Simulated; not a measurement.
# Rh6NaAs4, a composed functional: a self-consistent calculation at fixed positions

Program: an electronic-structure code (development build), plane waves with its own PAW datasets. The cell is a known structure type with other elements put in, then strained and with its atoms displaced. It was generated, and needn't be a real material.

## Input

Lengths are in Å, energies in eV and positions fractional. Keys for the starting density, mixing and convergence are left out.

```yaml
crystal:
  lattice:
    - [6.982825, -0.053719, -0.109918]
    - [-3.537935, 6.107042, 0.121118]
    - [-0.057317, 0.039836, 3.644865]
  atoms:
    - { symbol: Rh, position: [0.532242, 0.467322, 0.025181] }
    - { symbol: Rh, position: [0.907137, 0.463877, 0.002862] }
    - { symbol: Rh, position: [0.541661, 0.081123, 0.992014] }
    - { symbol: Na, position: [0.981184, 0.997749, 0.98684] }
    - { symbol: As, position: [0.801859, 0.17934, 0.501601] }
    - { symbol: As, position: [0.376183, 0.200783, 0.491787] }
    - { symbol: As, position: [0.825331, 0.628087, 0.515861] }
    - { symbol: As, position: [0.326147, 0.646654, 0.023322] }
    - { symbol: Rh, position: [0.201256, 0.788113, 0.505755] }
    - { symbol: Rh, position: [0.598236, 0.793257, 0.501203] }
    - { symbol: Rh, position: [0.200841, 0.403933, 0.502656] }
kpoints:
  mp_grid: { grid: [3, 3, 5], shift: [0.0, 0.0, 0.5] }
magnetization:
  spin_polarized: false
scf:
  occupations: { method: methfessel_paxton, width: 0.1918 }
  lower_state_search: "off"
hamiltonian:
  pseudopotentials: { kind: paw }
  xc: { exchange: r2scan, correlation: pbe }
basis:
  ecutwfc: 500
```

## Result

- Free energy: -59438.1565 eV per cell, -5403.4688 eV per atom (its zero depends on the PAW datasets)
- Energy extrapolated to zero smearing: -59438.1571 eV per cell
- Valence electrons: 171
- k-points at the start of the run: 23
- Spin: not polarised

Electrons near each atom are the smooth valence density's integral over a sphere (radii in Å: Rh 1.40, Na 1.40, As 1.40). The spheres may overlap, only waves up to 11 Å⁻¹ are summed, and the values aren't ionic charges.

| Atom | Electrons |
|---|---|
| Rh 1 | 16.80 |
| Rh 2 | 16.78 |
| Rh 3 | 16.66 |
| Na 4 | 8.46 |
| As 5 | 14.74 |
| As 6 | 14.68 |
| As 7 | 14.86 |
| As 8 | 15.14 |
| Rh 9 | 16.72 |
| Rh 10 | 16.75 |
| Rh 11 | 16.87 |

Long-wave Fourier components of the smooth valence density, as its integral over the cell times exp(-iG·r), in electrons:

| h k l | d, Å | Re | Im |
|---|---|---|---|
| 1 -1 0 | 6.092 | -15.1 | 3.49 |
| 0 1 0 | 6.079 | -20.4 | 2.37 |
| 1 0 0 | 6.015 | -17.0 | -0.46 |
| 0 0 1 | 3.643 | -15.6 | -1.21 |
| 1 -2 0 | 3.527 | -4.25 | 1.29 |
| 2 -1 0 | 3.490 | -3.31 | -3.70 |
| 1 1 0 | 3.482 | -3.24 | 6.36 |
| 1 -1 -1 | 3.180 | -8.11 | -3.77 |
| 0 1 1 | 3.155 | -8.83 | -2.46 |
| 1 0 -1 | 3.139 | -6.65 | 2.82 |
| 0 1 -1 | 3.096 | -7.76 | -8.37 |
| 1 0 1 | 3.094 | -10.5 | 9.23 |
| 1 -1 1 | 3.075 | -5.75 | -5.60 |
| 2 -2 0 | 3.046 | -0.73 | -3.88 |

This state isn't known to be the ground state.
